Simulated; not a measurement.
# HAs, r2SCAN: a self-consistent calculation at fixed positions

Program: an electronic-structure code (development build), plane waves with its own PAW datasets. The cell is a known structure type with other elements put in, at an estimated volume. It was generated, and needn't be a real material.

## Input

Lengths are in Å, energies in eV and positions fractional. Keys for the starting density, mixing and convergence are left out.

```yaml
crystal:
  lattice:
    - [0.0, 2.443843, 2.443843]
    - [2.443843, 0.0, 2.443843]
    - [2.443843, 2.443843, 0.0]
  atoms:
    - { symbol: H, position: [0.0, 0.0, 0.0] }
    - { symbol: As, position: [0.5, 0.5, 0.5] }
kpoints:
  mp_grid: { grid: [6, 6, 6], shift: [0.0, 0.0, 0.0] }
magnetization:
  spin_polarized: false
scf:
  occupations: { method: gaussian, width: 0.0209 }
  lower_state_search: "off"
hamiltonian:
  pseudopotentials: { kind: paw }
  xc: r2scan
basis:
  ecutwfc: 500
```

## Result

- Free energy: -4878.0375 eV per cell, -2439.0187 eV per atom (its zero depends on the PAW datasets)
- Energy extrapolated to zero smearing: -4878.0372 eV per cell
- Valence electrons: 16
- k-points at the start of the run: 16
- Spin: not polarised

Electrons near each atom are the smooth valence density's integral over a sphere (radii in Å: H 0.66, As 1.40). The spheres may overlap, only waves up to 11 Å⁻¹ are summed, and the values aren't ionic charges.

| Atom | Electrons |
|---|---|
| H 1 | 0.49 |
| As 2 | 13.49 |

Long-wave Fourier components of the smooth valence density, as its integral over the cell times exp(-iG·r), in electrons:

| h k l | d, Å | Re | Im |
|---|---|---|---|
| 0 0 1 | 2.822 | -8.93 | 0.00 |
| 0 1 0 | 2.822 | -8.93 | 0.00 |
| 1 0 0 | 2.822 | -8.93 | 0.00 |
| 1 1 1 | 2.822 | -8.93 | 0.00 |
| 0 1 1 | 2.444 | 9.03 | 0.00 |
| 1 0 1 | 2.444 | 9.03 | 0.00 |
| 1 1 0 | 2.444 | 9.03 | 0.00 |
| 0 1 -1 | 1.728 | 6.38 | 0.00 |
| 1 0 -1 | 1.728 | 6.38 | 0.00 |
| 1 1 2 | 1.728 | 6.38 | 0.00 |
| 1 -1 0 | 1.728 | 6.38 | 0.00 |
| 1 2 1 | 1.728 | 6.38 | 0.00 |
| 2 1 1 | 1.728 | 6.38 | 0.00 |
| 0 1 2 | 1.474 | -4.84 | 0.00 |

This state isn't known to be the ground state.
